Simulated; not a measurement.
# Ti3Hg, HSE06: a self-consistent calculation at fixed positions

Program: an electronic-structure code (development build), plane waves with its own PAW datasets. The cell matches entry 1522698 of the Crystallography Open Database, at 1.014 times its volume per atom.

## Input

Lengths are in Å, energies in eV and positions fractional. Keys for the starting density, mixing and convergence are left out.

```yaml
crystal:
  lattice:
    - [4.185486, 0.0, 0.0]
    - [0.0, 4.185486, 0.0]
    - [0.0, 0.0, 4.185486]
  atoms:
    - { symbol: Ti, position: [0.0, 0.5, 0.5] }
    - { symbol: Ti, position: [0.5, 0.0, 0.5] }
    - { symbol: Ti, position: [0.5, 0.5, 0.0] }
    - { symbol: Hg, position: [0.0, 0.0, 0.0] }
kpoints:
  mp_grid: { grid: [3, 3, 3], shift: [0, 0, 0] }
magnetization:
  spin_polarized: false
scf:
  occupations: { method: fermi_dirac, width: 0.0201 }
hamiltonian:
  pseudopotentials: { kind: paw }
  xc: hse06
basis:
  ecutwfc: 420
```

## Result

The hybrid ran on the mesh above. Its free energy and density were then corrected to a 4×4×4 mesh, by adding the change that a PBE run showed between the two meshes.

- Free energy: -21313.6710 eV per cell, -5328.4178 eV per atom (its zero depends on the PAW datasets)
- Valence electrons: 56
- k-points at the start of the run: 4
- Spin: not polarised

Electrons near each atom are the smooth valence density's integral over a sphere (radii in Å: Ti 1.40, Hg 1.40). The spheres may overlap, only waves up to 11 Å⁻¹ are summed, and the values aren't ionic charges.

| Atom | Electrons |
|---|---|
| Ti 1 | 10.75 |
| Ti 2 | 10.75 |
| Ti 3 | 10.75 |
| Hg 4 | 18.87 |

Long-wave Fourier components of the smooth valence density, as its integral over the cell times exp(-iG·r), in electrons:

| h k l | d, Å | Re | Im |
|---|---|---|---|
| 0 0 1 | 4.186 | 6.44 | 0.00 |
| 0 1 0 | 4.186 | 6.44 | 0.00 |
| 1 0 0 | 4.186 | 6.44 | 0.00 |
| 0 1 1 | 2.960 | 5.31 | 0.00 |
| 0 1 -1 | 2.960 | 5.31 | 0.00 |
| 1 0 1 | 2.960 | 5.31 | 0.00 |
| 1 0 -1 | 2.960 | 5.31 | 0.00 |
| 1 1 0 | 2.960 | 5.31 | 0.00 |
| 1 -1 0 | 2.960 | 5.31 | 0.00 |
| 1 1 1 | 2.417 | 27.7 | 0.00 |
| 1 1 -1 | 2.417 | 27.7 | 0.00 |
| 1 -1 1 | 2.417 | 27.7 | 0.00 |
| 1 -1 -1 | 2.417 | 27.7 | 0.00 |
| 0 0 2 | 2.093 | 23.3 | 0.00 |

This state isn't known to be the ground state.
